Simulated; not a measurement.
# FeSnCu2S4, PBEsol +U with spin-orbit coupling: a self-consistent calculation at fixed positions

Program: an electronic-structure code (development build), plane waves with its own PAW datasets. The cell is strained, with displaced atoms. It was generated, and needn't be a real material.

## Input

Lengths are in Å, energies in eV and positions fractional. Keys for the starting density, mixing and convergence are left out.

```yaml
crystal:
  lattice:
    - [0.095, 5.585431, -0.00824]
    - [5.318486, 0.095, -0.119461]
    - [2.824071, 2.848308, -5.2424]
  atoms:
    - { symbol: Fe, position: [0.99701, 0.999931, 0.007729], spin: 4, spin_axis: [0.42784, 0.43151, -0.7942] }
    - { symbol: Sn, position: [0.492576, 0.491291, 0.013] }
    - { symbol: Cu, position: [0.26638, 0.750889, 0.499651], spin: 1, spin_axis: [0.42784, 0.43151, -0.7942] }
    - { symbol: Cu, position: [0.751267, 0.258412, 0.495545], spin: 1, spin_axis: [0.42784, 0.43151, -0.7942] }
    - { symbol: S, position: [0.374149, 0.37368, 0.739054] }
    - { symbol: S, position: [0.622925, 0.11901, 0.255797] }
    - { symbol: S, position: [0.889672, 0.891567, 0.736262] }
    - { symbol: S, position: [0.10998, 0.608621, 0.273878] }
kpoints:
  mp_grid: { grid: [4, 4, 4], shift: [0.0, 0.0, 0.0] }
magnetization:
  noncollinear: true
  spin_orbit: true
scf:
  occupations: { method: fermi_dirac, width: 0.019 }
hamiltonian:
  pseudopotentials: { kind: paw_fr }
  xc: pbesol
  hubbard:
    projectors: all-electron-ortho-atomic
    sites:
      - { species: Cu, l: d, u_eff: 3.33 }
      - { species: Fe, l: d, u_eff: 5.12 }
basis:
  ecutwfc: 420
```

## Result

- Free energy: -27118.7040 eV per cell, -3389.8380 eV per atom (its zero depends on the PAW datasets)
- Energy extrapolated to zero smearing: -27118.7040 eV per cell
- Valence electrons: 92
- k-points at the start of the run: 64
- Spin: spinor wavefunctions
- Total spin moment of the cell: about (-0.1, 4.0, -0.1) μB

Electrons near each atom are the smooth valence density's integral over a sphere (radii in Å: Fe 1.40, Sn 1.40, Cu 1.40, S 1.32). The spheres may overlap, only waves up to 11 Å⁻¹ are summed, and the values aren't ionic charges. The spin moments are the program's own, under a smooth weight round each atom that overlaps its neighbours', so an atom can show some of a neighbour's spin and they needn't add up to the total.

| Atom | Electrons | Spin moment (x, y, z), μB |
|---|---|---|
| Fe 1 | 15.42 | -0.11, 3.32, -0.04 |
| Sn 2 | 12.52 | 0.00, 0.01, 0.00 |
| Cu 3 | 18.88 | 0.00, 0.04, 0.00 |
| Cu 4 | 18.89 | 0.00, 0.04, 0.00 |
| S 5 | 5.52 | 0.00, 0.07, 0.00 |
| S 6 | 5.61 | 0.00, 0.07, 0.00 |
| S 7 | 5.44 | 0.00, 0.06, 0.00 |
| S 8 | 5.54 | 0.00, 0.07, 0.00 |

Eigenvalues of the Hubbard occupation matrices (spin and orbital together):

- Fe 1 3d: 0.05 0.09 0.10 0.16 0.97 0.99 0.99 0.99 0.99 1.00
- Cu 3 3d: 0.97 0.98 0.98 0.98 0.98 0.98 0.99 0.99 0.99 0.99
- Cu 4 3d: 0.97 0.98 0.98 0.98 0.98 0.98 0.99 0.99 0.99 0.99

Long-wave Fourier components of the smooth valence density, as the integral over the cell of the density times exp(-iG·r), in electrons:

| h k l | d, Å | Re | Im |
|---|---|---|---|
| 0 0 1 | 5.175 | -10.9 | -2.04 |
| 1 0 1 | 4.917 | 5.00 | 0.26 |
| 1 0 0 | 4.910 | 1.74 | -0.21 |
| 0 1 1 | 4.815 | 3.60 | -0.21 |
| 0 1 0 | 4.642 | 2.21 | -1.11 |
| 1 1 1 | 3.917 | -9.62 | 2.38 |
| 1 -1 0 | 3.783 | -9.68 | 1.14 |
| 1 1 2 | 3.176 | 49.9 | -14.6 |
| 1 -1 -1 | 3.100 | 49.3 | -10.9 |
| 1 1 0 | 3.072 | 48.8 | 9.40 |
| 1 -1 1 | 3.010 | 48.6 | 9.10 |
| 0 1 2 | 2.955 | 2.80 | -0.34 |
| 1 0 2 | 2.937 | 1.31 | 0.43 |
| 1 0 -1 | 2.932 | 3.65 | -0.23 |

This state isn't known to be the ground state.
